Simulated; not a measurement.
# Nb6Ga4, r2SCAN: a self-consistent calculation at fixed positions

Program: an electronic-structure code (development build), plane waves with its own PAW datasets. The cell matches entry 1523839 of the Crystallography Open Database, at 1.024 times its volume per atom.

## Input

Lengths are in Å, energies in eV and positions fractional. Keys for the starting density, mixing and convergence are left out.

```yaml
crystal:
  lattice:
    - [6.97681, 0.0, 0.0]
    - [0.0, 6.97681, 0.0]
    - [0.0, 0.0, 3.527714]
  atoms:
    - { symbol: Nb, position: [0.18, 0.68, 0.5] }
    - { symbol: Nb, position: [0.32, 0.18, 0.5] }
    - { symbol: Nb, position: [0.82, 0.32, 0.5] }
    - { symbol: Nb, position: [0.68, 0.82, 0.5] }
    - { symbol: Ga, position: [0.38, 0.88, 0.0] }
    - { symbol: Ga, position: [0.12, 0.38, 0.0] }
    - { symbol: Ga, position: [0.62, 0.12, 0.0] }
    - { symbol: Ga, position: [0.88, 0.62, 0.0] }
    - { symbol: Nb, position: [0.0, 0.0, 0.0] }
    - { symbol: Nb, position: [0.5, 0.5, 0.0] }
kpoints:
  mp_grid: { grid: [3, 3, 5], shift: [0.0, 0.0, 0.5] }
magnetization:
  spin_polarized: false
scf:
  occupations: { method: cold, width: 0.1493 }
  lower_state_search: "off"
hamiltonian:
  pseudopotentials: { kind: paw }
  xc: r2scan
basis:
  ecutwfc: 500
```

## Result

- Free energy: -42547.1717 eV per cell, -4254.7172 eV per atom (its zero depends on the PAW datasets)
- Energy extrapolated to zero smearing: -42547.1730 eV per cell
- Valence electrons: 130
- k-points at the start of the run: 9
- Spin: not polarised

Electrons near each atom are the smooth valence density's integral over a sphere (radii in Å: Nb 1.40, Ga 1.40). The spheres may overlap, only waves up to 11 Å⁻¹ are summed, and the values aren't ionic charges.

| Atom | Electrons |
|---|---|
| Nb 1 | 11.24 |
| Nb 2 | 11.24 |
| Nb 3 | 11.24 |
| Nb 4 | 11.24 |
| Ga 5 | 12.64 |
| Ga 6 | 12.64 |
| Ga 7 | 12.64 |
| Ga 8 | 12.64 |
| Nb 9 | 11.14 |
| Nb 10 | 11.14 |

Long-wave Fourier components of the smooth valence density, as its integral over the cell times exp(-iG·r), in electrons:

| h k l | d, Å | Re | Im |
|---|---|---|---|
| 1 1 0 | 4.933 | -10.9 | 0.00 |
| 1 -1 0 | 4.933 | -10.9 | 0.00 |
| 0 0 1 | 3.528 | 23.7 | 0.00 |
| 0 2 0 | 3.488 | -1.87 | 0.00 |
| 2 0 0 | 3.488 | -1.87 | 0.00 |
| 1 2 0 | 3.120 | 5.85 | 0.00 |
| 1 -2 0 | 3.120 | -5.85 | 0.00 |
| 2 1 0 | 3.120 | -5.85 | 0.00 |
| 2 -1 0 | 3.120 | 5.85 | 0.00 |
| 1 1 1 | 2.869 | -1.56 | 0.00 |
| 1 1 -1 | 2.869 | -1.56 | 0.00 |
| 1 -1 1 | 2.869 | -1.56 | 0.00 |
| 1 -1 -1 | 2.869 | -1.56 | 0.00 |
| 0 2 1 | 2.481 | 25.8 | 0.00 |

This state isn't known to be the ground state.
